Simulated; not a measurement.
# Ba4Cr2, PBE: a self-consistent calculation at fixed positions

Program: an electronic-structure code (development build), plane waves with its own PAW datasets. The cell is a known structure type with other elements put in, then strained and with its atoms displaced. It was generated, and needn't be a real material.

## Input

Lengths are in Å, energies in eV and positions fractional. Keys for the starting density, mixing and convergence are left out.

```yaml
crystal:
  lattice:
    - [-0.036363, 5.010089, 0.019065]
    - [5.101084, -0.036363, -0.086271]
    - [2.678331, 2.454604, -8.548764]
  atoms:
    - { symbol: Ba, position: [0.483865, 0.00382, 0.000841] }
    - { symbol: Ba, position: [0.985584, 0.493451, 0.006597] }
    - { symbol: Ba, position: [0.280814, 0.336371, 0.352581] }
    - { symbol: Ba, position: [0.691349, 0.671483, 0.662922] }
    - { symbol: Cr, position: [0.158042, 0.143215, 0.733772] }
    - { symbol: Cr, position: [0.880364, 0.841661, 0.253684] }
kpoints:
  mp_grid: { grid: [4, 4, 2], shift: [0.0, 0.5, 0.5] }
magnetization:
  spin_polarized: false
scf:
  occupations: { method: fermi_dirac }
  lower_state_search: "off"
hamiltonian:
  pseudopotentials: { kind: paw }
  xc: pbe
basis:
  ecutwfc: 420
```

## Result

- Free energy: -30545.4374 eV per cell, -5090.9062 eV per atom (its zero depends on the PAW datasets)
- Energy extrapolated to zero smearing: -30545.0671 eV per cell
- Valence electrons: 68
- k-points at the start of the run: 16
- Spin: not polarised

Electrons near each atom are the smooth valence density's integral over a sphere (radii in Å: Ba 1.40, Cr 1.40). The spheres may overlap, only waves up to 11 Å⁻¹ are summed, and the values aren't ionic charges.

| Atom | Electrons |
|---|---|
| Ba 1 | 7.50 |
| Ba 2 | 7.49 |
| Ba 3 | 7.39 |
| Ba 4 | 7.39 |
| Cr 5 | 12.91 |
| Cr 6 | 12.94 |

Long-wave Fourier components of the smooth valence density, as its integral over the cell times exp(-iG·r), in electrons:

| h k l | d, Å | Re | Im |
|---|---|---|---|
| 0 0 1 | 8.511 | 5.90 | 0.00 |
| 0 1 1 | 4.930 | 12.8 | 1.85 |
| 0 1 0 | 4.839 | 7.63 | 0.40 |
| 1 0 0 | 4.815 | 11.7 | -2.23 |
| 1 0 1 | 4.796 | 9.13 | -2.01 |
| 0 0 2 | 4.256 | -15.3 | -1.91 |
| 0 1 2 | 3.858 | -4.73 | -3.01 |
| 1 0 -1 | 3.769 | -7.79 | 4.11 |
| 1 0 2 | 3.742 | -6.02 | 0.16 |
| 0 1 -1 | 3.730 | -8.44 | -0.39 |
| 1 -1 0 | 3.599 | 20.1 | -3.30 |
| 1 1 1 | 3.548 | 20.1 | -1.27 |
| 1 -1 -1 | 3.350 | -13.7 | -1.90 |
| 1 1 2 | 3.297 | -8.68 | -0.35 |

This state isn't known to be the ground state.
